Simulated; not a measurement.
# Ni2P4, LC-ωPBE: a self-consistent calculation at fixed positions

Program: an electronic-structure code (development build), plane waves with its own PAW datasets. The cell is a known structure type with other elements put in, at an estimated volume. It was generated, and needn't be a real material.

## Input

Lengths are in Å, energies in eV and positions fractional. Keys for the starting density, mixing and convergence are left out.

```yaml
crystal:
  lattice:
    - [5.023227, 0.0, 0.0]
    - [0.0, 5.811984, 0.0]
    - [0.0, 0.0, 2.873693]
  atoms:
    - { symbol: Ni, position: [0.0, 0.0, 0.0] }
    - { symbol: Ni, position: [0.5, 0.5, 0.5] }
    - { symbol: P, position: [0.1634, 0.3723, 0.0] }
    - { symbol: P, position: [0.8366, 0.6277, 0.0] }
    - { symbol: P, position: [0.6634, 0.1277, 0.5] }
    - { symbol: P, position: [0.3366, 0.8723, 0.5] }
kpoints:
  mp_grid: { grid: [2, 2, 4], shift: [0, 0, 0] }
magnetization:
  spin_polarized: false
scf:
  occupations: { method: fermi_dirac, width: 0.0244 }
hamiltonian:
  pseudopotentials: { kind: paw }
  xc: lc_wpbe
basis:
  ecutwfc: 420
```

## Result

The hybrid ran on the mesh above. Its free energy and density were then corrected to a 4×3×6 mesh, by adding the change that a PBE run showed between the two meshes.

- Free energy: -14706.8859 eV per cell, -2451.1477 eV per atom (its zero depends on the PAW datasets)
- Valence electrons: 56
- k-points at the start of the run: 12
- Spin: not polarised

Electrons near each atom are the smooth valence density's integral over a sphere (radii in Å: Ni 1.38, P 1.39). The spheres may overlap, only waves up to 11 Å⁻¹ are summed, and the values aren't ionic charges.

| Atom | Electrons |
|---|---|
| Ni 1 | 18.17 |
| Ni 2 | 18.17 |
| P 3 | 4.66 |
| P 4 | 4.66 |
| P 5 | 4.66 |
| P 6 | 4.66 |

Long-wave Fourier components of the smooth valence density, as the integral over the cell of the density times exp(-iG·r), in electrons:

| h k l | d, Å | Re | Im |
|---|---|---|---|
| 1 1 0 | 3.800 | 26.3 | 0.00 |
| 1 -1 0 | 3.800 | 26.3 | 0.00 |
| 0 2 0 | 2.906 | 26.6 | 0.00 |
| 0 1 1 | 2.576 | 21.9 | 0.00 |
| 0 1 -1 | 2.576 | 21.9 | 0.00 |
| 1 2 0 | 2.515 | 3.53 | 0.00 |
| 1 -2 0 | 2.515 | -3.53 | 0.00 |
| 2 0 0 | 2.512 | 22.7 | 0.00 |
| 1 0 1 | 2.494 | 26.8 | 0.00 |
| 1 0 -1 | 2.494 | 26.8 | 0.00 |
| 2 1 0 | 2.305 | -1.95 | 0.00 |
| 2 -1 0 | 2.305 | 1.95 | 0.00 |
| 1 1 1 | 2.292 | -1.75 | 0.00 |
| 1 1 -1 | 2.292 | -1.75 | 0.00 |

This state isn't known to be the ground state. Spin polarisation was switched off, and a magnetic state may lie much lower.
